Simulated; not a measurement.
# Na4Mg2Pb2, HSE06: a self-consistent calculation at fixed positions

Program: an electronic-structure code (development build), plane waves with its own PAW datasets. The cell is strained, with displaced atoms. It was generated, and needn't be a real material.

## Input

Lengths are in Å, energies in eV and positions fractional. Keys for the starting density, mixing and convergence are left out.

```yaml
crystal:
  lattice:
    - [5.210987, 0.010308, -0.001008]
    - [-2.596567, 4.484871, -0.021085]
    - [-0.002006, -0.049618, 10.297645]
  atoms:
    - { symbol: Na, position: [0.341091, 0.705179, 0.620335] }
    - { symbol: Na, position: [0.723518, 0.329495, 0.085631] }
    - { symbol: Na, position: [0.331104, 0.715356, 0.95415] }
    - { symbol: Na, position: [0.657121, 0.287408, 0.411538] }
    - { symbol: Mg, position: [0.00967, 0.002799, 0.259166] }
    - { symbol: Mg, position: [0.028479, 0.987229, 0.730281] }
    - { symbol: Pb, position: [0.320108, 0.746204, 0.252471] }
    - { symbol: Pb, position: [0.660268, 0.332916, 0.773416] }
kpoints:
  mp_grid: { grid: [3, 3, 1], shift: [0, 0, 0] }
magnetization:
  spin_polarized: false
scf:
  occupations: { method: fermi_dirac }
hamiltonian:
  pseudopotentials: { kind: paw }
  xc: hse06
basis:
  ecutwfc: 420
```

## Result

The hybrid ran on the mesh above. Its free energy and density were then corrected to a 4×4×2 mesh, by adding the change that a PBE run showed between the two meshes.

- Free energy: -33615.0990 eV per cell, -4201.8874 eV per atom (its zero depends on the PAW datasets)
- Valence electrons: 84
- k-points at the start of the run: 5
- Spin: not polarised

Electrons near each atom are the smooth valence density's integral over a sphere (radii in Å: Na 1.40, Mg 1.40, Pb 1.40). The spheres may overlap, only waves up to 11 Å⁻¹ are summed, and the values aren't ionic charges.

| Atom | Electrons |
|---|---|
| Na 1 | 8.27 |
| Na 2 | 8.28 |
| Na 3 | 8.25 |
| Na 4 | 8.26 |
| Mg 5 | 8.87 |
| Mg 6 | 8.80 |
| Pb 7 | 12.20 |
| Pb 8 | 12.11 |

Long-wave Fourier components of the smooth valence density, as its integral over the cell times exp(-iG·r), in electrons:

| h k l | d, Å | Re | Im |
|---|---|---|---|
| 0 0 1 | 10.297 | 2.08 | -0.79 |
| 0 0 2 | 5.149 | -24.5 | -0.95 |
| 1 0 0 | 4.515 | -7.09 | -1.81 |
| 1 -1 0 | 4.499 | -20.0 | -6.51 |
| 0 1 0 | 4.490 | 1.76 | 2.56 |
| 1 0 -1 | 4.143 | 3.02 | 3.08 |
| 0 1 -1 | 4.130 | -7.33 | 4.66 |
| 1 -1 1 | 4.130 | -0.06 | 5.02 |
| 1 0 1 | 4.127 | -3.51 | -1.25 |
| 1 -1 -1 | 4.116 | -8.71 | -4.50 |
| 0 1 1 | 4.101 | -0.23 | -3.02 |
| 0 0 3 | 3.432 | 10.2 | -2.06 |
| 1 0 -2 | 3.403 | -8.04 | 5.81 |
| 0 1 -2 | 3.400 | -19.7 | -2.11 |

This state isn't known to be the ground state.
